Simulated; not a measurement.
# WN2, a composed functional: a self-consistent calculation at fixed positions

Program: an electronic-structure code (development build), plane waves with its own PAW datasets. The cell is strained, with displaced atoms. It was generated, and needn't be a real material.

## Input

Lengths are in Å, energies in eV and positions fractional. Keys for the starting density, mixing and convergence are left out.

```yaml
crystal:
  lattice:
    - [1.476935, 2.550261, 0.007359]
    - [-1.481025, 2.552622, -0.008252]
    - [0.030892, -1.701937, 5.482907]
  atoms:
    - { symbol: W, position: [0.043469, 0.984479, 0.010573] }
    - { symbol: "N", position: [0.148781, 0.163115, 0.51264] }
    - { symbol: "N", position: [0.839375, 0.86076, 0.46975] }
kpoints:
  mp_grid: { grid: [7, 7, 4], shift: [0.0, 0.5, 0.0] }
magnetization:
  spin_polarized: false
scf:
  occupations: { method: methfessel_paxton, width: 0.0466 }
  lower_state_search: "off"
hamiltonian:
  pseudopotentials: { kind: paw }
  xc: { exchange: rpbe, correlation: pbe }
basis:
  ecutwfc: 420
```

## Result

- Free energy: -11160.3669 eV per cell, -3720.1223 eV per atom (its zero depends on the PAW datasets)
- Energy extrapolated to zero smearing: -11160.3669 eV per cell
- Valence electrons: 24
- k-points at the start of the run: 99
- Spin: not polarised

Electrons near each atom are the smooth valence density's integral over a sphere (radii in Å: W 1.40, N 1.02). The spheres may overlap, only waves up to 11 Å⁻¹ are summed, and the values aren't ionic charges.

| Atom | Electrons |
|---|---|
| W 1 | 11.99 |
| N 2 | 4.69 |
| N 3 | 4.68 |

Long-wave Fourier components of the smooth valence density, as its integral over the cell times exp(-iG·r), in electrons:

| h k l | d, Å | Re | Im |
|---|---|---|---|
| 0 0 1 | 5.482 | 2.64 | -1.21 |
| 0 0 2 | 2.741 | 12.3 | -0.25 |
| 1 0 0 | 2.530 | 8.46 | -1.43 |
| 0 1 0 | 2.527 | 8.73 | 0.29 |
| 1 1 -1 | 2.521 | 6.85 | -0.70 |
| 0 1 -1 | 2.451 | 1.78 | 1.38 |
| 1 1 0 | 2.437 | 3.36 | -0.89 |
| 1 0 -1 | 2.436 | 1.77 | -1.02 |
| 1 0 1 | 2.180 | 2.33 | -1.73 |
| 1 1 -2 | 2.168 | 4.10 | -0.10 |
| 0 1 1 | 2.165 | 2.51 | 0.15 |
| 0 1 -2 | 2.030 | 7.02 | 0.37 |
| 1 1 1 | 2.016 | 5.83 | -0.94 |
| 1 0 -2 | 2.010 | 6.96 | -0.77 |

This state isn't known to be the ground state.
